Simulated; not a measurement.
# Ba2Pd2Sb2F2, BLYP with spin-orbit coupling: a self-consistent calculation at fixed positions

Program: an electronic-structure code (development build), plane waves with its own PAW datasets. The cell is a known structure type with other elements put in, at an estimated volume. It was generated, and needn't be a real material.

## Input

Lengths are in Å, energies in eV and positions fractional. Keys for the starting density, mixing and convergence are left out.

```yaml
crystal:
  lattice:
    - [4.391526, 0.0, 0.0]
    - [0.0, 4.391526, 0.0]
    - [0.0, 0.0, 9.340815]
  atoms:
    - { symbol: Ba, position: [0.25, 0.25, 0.35865] }
    - { symbol: Ba, position: [0.75, 0.75, 0.64135] }
    - { symbol: Pd, position: [0.25, 0.75, 0.0] }
    - { symbol: Pd, position: [0.75, 0.25, 0.0] }
    - { symbol: Sb, position: [0.25, 0.25, 0.81486] }
    - { symbol: Sb, position: [0.75, 0.75, 0.18514] }
    - { symbol: F, position: [0.25, 0.75, 0.5] }
    - { symbol: F, position: [0.75, 0.25, 0.5] }
kpoints:
  mp_grid: { grid: [4, 4, 2], shift: [0.0, 0.0, 0.0] }
magnetization:
  noncollinear: true
  spin_orbit: true
scf:
  occupations: { method: gaussian, width: 0.2298 }
hamiltonian:
  pseudopotentials: { kind: paw_fr }
  xc: blyp
basis:
  ecutwfc: 420
```

## Result

- Free energy: -40563.5459 eV per cell, -5070.4432 eV per atom (its zero depends on the PAW datasets)
- Energy extrapolated to zero smearing: -40563.4523 eV per cell
- Valence electrons: 100
- k-points at the start of the run: 12
- Spin: spinor wavefunctions, with every site's spin moment under 0.01 μB

Electrons near each atom are the smooth valence density's integral over a sphere (radii in Å: Ba 1.40, Pd 1.40, Sb 1.40, F 0.96). The spheres may overlap, only waves up to 11 Å⁻¹ are summed, and the values aren't ionic charges.

| Atom | Electrons |
|---|---|
| Ba 1 | 7.43 |
| Ba 2 | 7.43 |
| Pd 3 | 17.18 |
| Pd 4 | 17.18 |
| Sb 5 | 13.20 |
| Sb 6 | 13.20 |
| F 7 | 6.74 |
| F 8 | 6.74 |

Long-wave Fourier components of the smooth valence density, as its integral over the cell times exp(-iG·r), in electrons:

| h k l | d, Å | Re | Im |
|---|---|---|---|
| 0 0 1 | 9.341 | 20.8 | 0.00 |
| 0 0 2 | 4.670 | 23.9 | 0.00 |
| 0 1 1 | 3.974 | 11.9 | 0.00 |
| 0 1 -1 | 3.974 | -11.9 | 0.00 |
| 1 0 1 | 3.974 | 11.9 | 0.00 |
| 1 0 -1 | 3.974 | -11.9 | 0.00 |
| 0 1 2 | 3.199 | 21.1 | 0.00 |
| 0 1 -2 | 3.199 | -21.1 | 0.00 |
| 1 0 2 | 3.199 | 21.1 | 0.00 |
| 1 0 -2 | 3.199 | -21.1 | 0.00 |
| 0 0 3 | 3.114 | 1.99 | 0.00 |
| 1 1 0 | 3.105 | 9.58 | 0.00 |
| 1 -1 0 | 3.105 | -9.58 | 0.00 |
| 1 1 1 | 2.947 | 9.34 | 0.00 |

This state isn't known to be the ground state.
